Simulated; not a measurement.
# Sm4P4, PBEsol: a self-consistent calculation at fixed positions

Program: an electronic-structure code (development build), plane waves with its own PAW datasets. The cell is strained, with displaced atoms. It was generated, and needn't be a real material.

## Input

Lengths are in Å, energies in eV and positions fractional. Keys for the starting density, mixing and convergence are left out.

```yaml
crystal:
  lattice:
    - [-5.755031, 0.015208, -0.05161]
    - [0.05161, -0.02503, 5.974472]
    - [2.888113, 5.995075, 2.988011]
  atoms:
    - { symbol: Sm, position: [0.005015, 0.003789, 0.000195] }
    - { symbol: Sm, position: [0.490317, 0.502251, 0.994502] }
    - { symbol: Sm, position: [0.755293, 0.745107, 0.501697] }
    - { symbol: Sm, position: [0.246046, 0.255123, 0.491794] }
    - { symbol: P, position: [0.750403, 0.249102, 0.501688] }
    - { symbol: P, position: [0.254752, 0.747728, 0.505278] }
    - { symbol: P, position: [0.992636, 0.507388, 0.998907] }
    - { symbol: P, position: [0.501412, 0.998513, 0.999956] }
kpoints:
  mp_grid: { grid: [4, 4, 3], shift: [0.0, 0.5, 0.5] }
magnetization:
  spin_polarized: false
scf:
  occupations: { method: gaussian, width: 0.0165 }
  lower_state_search: "off"
hamiltonian:
  pseudopotentials: { kind: paw }
  xc: pbesol
basis:
  ecutwfc: 420
```

## Result

- Free energy: -35530.5699 eV per cell, -4441.3212 eV per atom (its zero depends on the PAW datasets)
- Energy extrapolated to zero smearing: -35530.5504 eV per cell
- Valence electrons: 84
- k-points at the start of the run: 24
- Spin: not polarised

Electrons near each atom are the smooth valence density's integral over a sphere (radii in Å: Sm 1.40, P 1.39). The spheres may overlap, only waves up to 11 Å⁻¹ are summed, and the values aren't ionic charges.

| Atom | Electrons |
|---|---|
| Sm 1 | 13.62 |
| Sm 2 | 13.62 |
| Sm 3 | 13.62 |
| Sm 4 | 13.62 |
| P 5 | 4.43 |
| P 6 | 4.45 |
| P 7 | 4.45 |
| P 8 | 4.43 |

Long-wave Fourier components of the smooth valence density, as its integral over the cell times exp(-iG·r), in electrons:

| h k l | d, Å | Re | Im |
|---|---|---|---|
| 0 0 1 | 6.015 | 0.01 | 0.11 |
| 0 1 0 | 5.368 | -0.84 | 0.09 |
| 0 1 1 | 5.333 | -0.04 | -0.39 |
| 1 0 0 | 5.201 | 0.64 | -0.96 |
| 1 0 -1 | 5.181 | 0.06 | -0.53 |
| 1 -1 -1 | 4.181 | 0.02 | 0.68 |
| 1 1 0 | 4.108 | -0.03 | -0.03 |
| 1 -1 0 | 3.449 | 29.5 | 0.54 |
| 1 -1 -2 | 3.418 | 29.4 | -1.09 |
| 1 1 -1 | 3.396 | 29.2 | -0.96 |
| 1 1 1 | 3.389 | 29.2 | 0.66 |
| 0 1 -1 | 3.342 | 1.28 | 0.37 |
| 0 1 2 | 3.317 | 0.68 | -0.65 |
| 1 0 1 | 3.298 | -0.99 | -1.09 |

This state isn't known to be the ground state.
